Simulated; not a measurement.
# B2Cr, r2SCAN: a self-consistent calculation at fixed positions

Program: an electronic-structure code (development build), plane waves with its own PAW datasets. The cell is a known structure type with other elements put in, at an estimated volume. It was generated, and needn't be a real material.

## Input

Lengths are in Å, energies in eV and positions fractional. Keys for the starting density, mixing and convergence are left out.

```yaml
crystal:
  lattice:
    - [1.482051, 2.566983, 0.0]
    - [-1.482051, 2.566983, 0.0]
    - [0.0, 0.0, 3.022435]
  atoms:
    - { symbol: B, position: [0.3333, 0.3334, 0.5] }
    - { symbol: B, position: [0.6666, 0.6667, 0.5] }
    - { symbol: Cr, position: [0.0, 0.0, 0.0] }
kpoints:
  mp_grid: { grid: [7, 7, 6], shift: [0.0, 0.0, 0.5] }
magnetization:
  spin_polarized: false
scf:
  occupations: { method: gaussian, width: 0.0891 }
  lower_state_search: "off"
hamiltonian:
  pseudopotentials: { kind: paw }
  xc: r2scan
basis:
  ecutwfc: 500
```

## Result

- Free energy: -3696.4468 eV per cell, -1232.1489 eV per atom (its zero depends on the PAW datasets)
- Energy extrapolated to zero smearing: -3696.4392 eV per cell
- Valence electrons: 20
- k-points at the start of the run: 48
- Spin: not polarised

Electrons near each atom are the smooth valence density's integral over a sphere (radii in Å: B 1.15, Cr 1.40). The spheres may overlap, only waves up to 11 Å⁻¹ are summed, and the values aren't ionic charges.

| Atom | Electrons |
|---|---|
| B 1 | 3.57 |
| B 2 | 3.57 |
| Cr 3 | 14.07 |

Long-wave Fourier components of the smooth valence density, as its integral over the cell times exp(-iG·r), in electrons:

| h k l | d, Å | Re | Im |
|---|---|---|---|
| 0 0 1 | 3.022 | 6.61 | 0.00 |
| 0 1 0 | 2.567 | 7.27 | 0.00 |
| 1 0 0 | 2.567 | 7.27 | 0.00 |
| 1 1 0 | 2.567 | 7.27 | 0.00 |
| 0 1 1 | 1.957 | 6.90 | 0.00 |
| 0 1 -1 | 1.957 | 6.90 | 0.00 |
| 1 0 1 | 1.957 | 6.90 | 0.00 |
| 1 0 -1 | 1.957 | 6.90 | 0.00 |
| 1 1 1 | 1.957 | 6.90 | 0.00 |
| 1 1 -1 | 1.957 | 6.90 | 0.00 |
| 0 0 2 | 1.511 | 4.69 | 0.00 |
| 1 -1 0 | 1.482 | 4.38 | 0.00 |
| 1 2 0 | 1.482 | 4.38 | 0.00 |
| 2 1 0 | 1.482 | 4.38 | 0.00 |

This state isn't known to be the ground state.
